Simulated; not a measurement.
# F2Se2Pr2, PBE: a self-consistent calculation at fixed positions

Program: an electronic-structure code (development build), plane waves with its own PAW datasets. The cell is a known structure type with other elements put in, then strained and with its atoms displaced. It was generated, and needn't be a real material.

## Input

Lengths are in Å, energies in eV and positions fractional. Keys for the starting density, mixing and convergence are left out.

```yaml
crystal:
  lattice:
    - [4.034645, 0.0029, 0.031318]
    - [0.0029, 4.024158, -0.061741]
    - [0.054747, -0.107931, 6.955242]
  atoms:
    - { symbol: F, position: [0.709427, 0.220741, 0.002951] }
    - { symbol: F, position: [0.265331, 0.790403, 0.992957] }
    - { symbol: Se, position: [0.242084, 0.244674, 0.672894] }
    - { symbol: Se, position: [0.801104, 0.733888, 0.363601] }
    - { symbol: Pr, position: [0.248927, 0.230607, 0.231234] }
    - { symbol: Pr, position: [0.751449, 0.738953, 0.778076] }
kpoints:
  mp_grid: { grid: [5, 5, 3], shift: [0.5, 0.0, 0.5] }
magnetization:
  spin_polarized: false
scf:
  occupations: { method: fermi_dirac }
  lower_state_search: "off"
hamiltonian:
  pseudopotentials: { kind: paw }
  xc: pbe
basis:
  ecutwfc: 420
```

## Result

- Free energy: -26433.7438 eV per cell, -4405.6240 eV per atom (its zero depends on the PAW datasets)
- Energy extrapolated to zero smearing: -26433.2581 eV per cell
- Valence electrons: 72
- k-points at the start of the run: 38
- Spin: not polarised

Electrons near each atom are the smooth valence density's integral over a sphere (radii in Å: F 0.96, Se 1.40, Pr 1.40). The spheres may overlap, only waves up to 11 Å⁻¹ are summed, and the values aren't ionic charges.

| Atom | Electrons |
|---|---|
| F 1 | 6.72 |
| F 2 | 6.72 |
| Se 3 | 15.18 |
| Se 4 | 15.18 |
| Pr 5 | 10.38 |
| Pr 6 | 10.38 |

Long-wave Fourier components of the smooth valence density, as the integral over the cell of the density times exp(-iG·r), in electrons:

| h k l | d, Å | Re | Im |
|---|---|---|---|
| 0 0 1 | 6.952 | -0.12 | 2.01 |
| 1 0 0 | 4.034 | 2.69 | -0.81 |
| 0 1 0 | 4.023 | 2.20 | -0.12 |
| 0 1 -1 | 3.529 | -2.70 | -1.95 |
| 1 0 1 | 3.513 | 1.33 | -3.97 |
| 0 0 2 | 3.476 | -9.79 | 3.04 |
| 1 0 -1 | 3.466 | -11.0 | 0.70 |
| 0 1 1 | 3.436 | 9.18 | -1.87 |
| 1 1 0 | 2.851 | -21.4 | 0.89 |
| 1 -1 0 | 2.846 | 19.9 | -6.38 |
| 0 1 -2 | 2.671 | 23.5 | 5.77 |
| 1 -1 1 | 2.665 | -22.9 | 3.13 |
| 1 0 2 | 2.654 | -22.3 | 7.10 |
| 1 1 -1 | 2.648 | 16.9 | 0.56 |

This state isn't known to be the ground state. Spin polarisation was switched off, and a magnetic state may lie much lower.
